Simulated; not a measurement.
# Ag4Cl4, a composed functional: a self-consistent calculation at fixed positions

Program: an electronic-structure code (development build), plane waves with its own PAW datasets. The cell is strained, with displaced atoms. It was generated, and needn't be a real material.

## Input

Lengths are in Å, energies in eV and positions fractional. Keys for the starting density, mixing and convergence are left out.

```yaml
crystal:
  lattice:
    - [-2.763634, 2.785627, 5.530896]
    - [2.799147, -2.754666, 5.533173]
    - [2.791665, 2.78042, 0.016618]
  atoms:
    - { symbol: Ag, position: [0.248908, 0.243827, 0.008555] }
    - { symbol: Ag, position: [0.258274, 0.744641, 0.49566] }
    - { symbol: Ag, position: [0.750632, 0.242231, 0.484754] }
    - { symbol: Ag, position: [0.751913, 0.749167, 0.010421] }
    - { symbol: Cl, position: [0.002609, 0.007094, 0.006405] }
    - { symbol: Cl, position: [0.997593, 0.507116, 0.506007] }
    - { symbol: Cl, position: [0.502928, 0.99953, 0.511284] }
    - { symbol: Cl, position: [0.492772, 0.514228, 0.003167] }
kpoints:
  mp_grid: { grid: [3, 3, 5], shift: [0.5, 0.5, 0.5] }
magnetization:
  spin_polarized: false
scf:
  occupations: { method: fermi_dirac }
  lower_state_search: "off"
hamiltonian:
  pseudopotentials: { kind: paw }
  xc: { exchange: r2scan, correlation: pbe }
basis:
  ecutwfc: 500
```

## Result

- Free energy: -34754.0239 eV per cell, -4344.2530 eV per atom (its zero depends on the PAW datasets)
- Energy extrapolated to zero smearing: -34754.0239 eV per cell
- Valence electrons: 104
- k-points at the start of the run: 23
- Spin: not polarised

Electrons near each atom are the smooth valence density's integral over a sphere (radii in Å: Ag 1.40, Cl 1.28). The spheres may overlap, only waves up to 11 Å⁻¹ are summed, and the values aren't ionic charges.

| Atom | Electrons |
|---|---|
| Ag 1 | 17.85 |
| Ag 2 | 17.87 |
| Ag 3 | 17.85 |
| Ag 4 | 17.86 |
| Cl 5 | 6.25 |
| Cl 6 | 6.24 |
| Cl 7 | 6.25 |
| Cl 8 | 6.25 |

Long-wave Fourier components of the smooth valence density, as its integral over the cell times exp(-iG·r), in electrons:

| h k l | d, Å | Re | Im |
|---|---|---|---|
| 0 1 0 | 6.404 | 0.85 | 0.59 |
| 1 0 0 | 6.401 | -0.49 | -0.15 |
| 1 1 0 | 5.532 | -0.02 | -0.55 |
| 0 0 1 | 3.940 | 0.03 | -3.36 |
| 1 -1 0 | 3.925 | 0.03 | 1.91 |
| 0 1 1 | 3.368 | -0.51 | -0.10 |
| 1 0 1 | 3.358 | 1.98 | -0.57 |
| 1 0 -1 | 3.353 | -0.18 | -0.13 |
| 0 1 -1 | 3.344 | 1.04 | -0.05 |
| 1 2 0 | 3.339 | -0.10 | -0.13 |
| 2 1 0 | 3.337 | -2.50 | -0.39 |
| 1 1 1 | 3.222 | -37.7 | -2.16 |
| 0 2 0 | 3.202 | -37.7 | -4.71 |
| 2 0 0 | 3.200 | -37.6 | 1.82 |

This state isn't known to be the ground state.
